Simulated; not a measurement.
# Cd2In2Li4Se8, PBEsol: a self-consistent calculation at fixed positions

Program: an electronic-structure code (development build), plane waves with its own PAW datasets. The cell is a known structure type with other elements put in, at an estimated volume. It was generated, and needn't be a real material.

## Input

Lengths are in Å, energies in eV and positions fractional. Keys for the starting density, mixing and convergence are left out.

```yaml
crystal:
  lattice:
    - [8.288145, 0.0, 0.0]
    - [0.0, 7.337366, 0.0]
    - [0.0, 0.0, 6.822128]
  atoms:
    - { symbol: Cd, position: [0.0, 0.85255, 0.37172] }
    - { symbol: Cd, position: [0.5, 0.14745, 0.87172] }
    - { symbol: In, position: [0.5, 0.82613, 0.37507] }
    - { symbol: In, position: [0.0, 0.17387, 0.87507] }
    - { symbol: Li, position: [0.7546, 0.6689, 0.877] }
    - { symbol: Li, position: [0.7454, 0.3311, 0.377] }
    - { symbol: Li, position: [0.2454, 0.6689, 0.877] }
    - { symbol: Li, position: [0.2546, 0.3311, 0.377] }
    - { symbol: Se, position: [0.0, 0.86589, 0.77174] }
    - { symbol: Se, position: [0.5, 0.13411, 0.27174] }
    - { symbol: Se, position: [0.72929, 0.66872, 0.25376] }
    - { symbol: Se, position: [0.77071, 0.33128, 0.75376] }
    - { symbol: Se, position: [0.27071, 0.66872, 0.25376] }
    - { symbol: Se, position: [0.22929, 0.33128, 0.75376] }
    - { symbol: Se, position: [0.5, 0.80719, 0.72108] }
    - { symbol: Se, position: [0.0, 0.19281, 0.22108] }
kpoints:
  mp_grid: { grid: [2, 3, 3], shift: [0.0, 0.0, 0.0] }
magnetization:
  spin_polarized: false
scf:
  occupations: { method: fermi_dirac }
  lower_state_search: "off"
hamiltonian:
  pseudopotentials: { kind: paw }
  xc: pbesol
basis:
  ecutwfc: 420
```

## Result

- Free energy: -71633.2160 eV per cell, -4477.0760 eV per atom (its zero depends on the PAW datasets)
- Energy extrapolated to zero smearing: -71633.0569 eV per cell
- Valence electrons: 206
- k-points at the start of the run: 8
- Spin: not polarised

Electrons near each atom are the smooth valence density's integral over a sphere (radii in Å: Cd 1.40, In 1.40, Li 1.40, Se 1.40). The spheres may overlap, only waves up to 11 Å⁻¹ are summed, and the values aren't ionic charges.

| Atom | Electrons |
|---|---|
| Cd 1 | 18.63 |
| Cd 2 | 18.63 |
| In 3 | 11.96 |
| In 4 | 11.96 |
| Li 5 | 2.72 |
| Li 6 | 2.72 |
| Li 7 | 2.72 |
| Li 8 | 2.72 |
| Se 9 | 15.09 |
| Se 10 | 15.09 |
| Se 11 | 15.10 |
| Se 12 | 15.10 |
| Se 13 | 15.10 |
| Se 14 | 15.10 |
| Se 15 | 15.10 |
| Se 16 | 15.10 |

Long-wave Fourier components of the smooth valence density, as its integral over the cell times exp(-iG·r), in electrons:

| h k l | d, Å | Re | Im |
|---|---|---|---|
| 0 1 0 | 7.337 | 28.9 | 0.00 |
| 1 1 0 | 5.494 | 0.00 | -2.61 |
| 1 -1 0 | 5.494 | 0.00 | 2.61 |
| 1 0 1 | 5.267 | 0.20 | -2.37 |
| 1 0 -1 | 5.267 | 0.20 | 2.37 |
| 0 1 1 | 4.996 | 29.1 | -28.8 |
| 0 1 -1 | 4.996 | -29.1 | -28.8 |
| 1 1 1 | 4.279 | -3.26 | -2.94 |
| 1 1 -1 | 4.279 | -3.26 | 2.94 |
| 1 -1 1 | 4.279 | -3.26 | -2.94 |
| 1 -1 -1 | 4.279 | -3.26 | 2.94 |
| 2 0 0 | 4.144 | 43.4 | 0.00 |
| 0 2 0 | 3.669 | -69.4 | 0.00 |
| 2 1 0 | 3.608 | 77.5 | 0.00 |

This state isn't known to be the ground state.
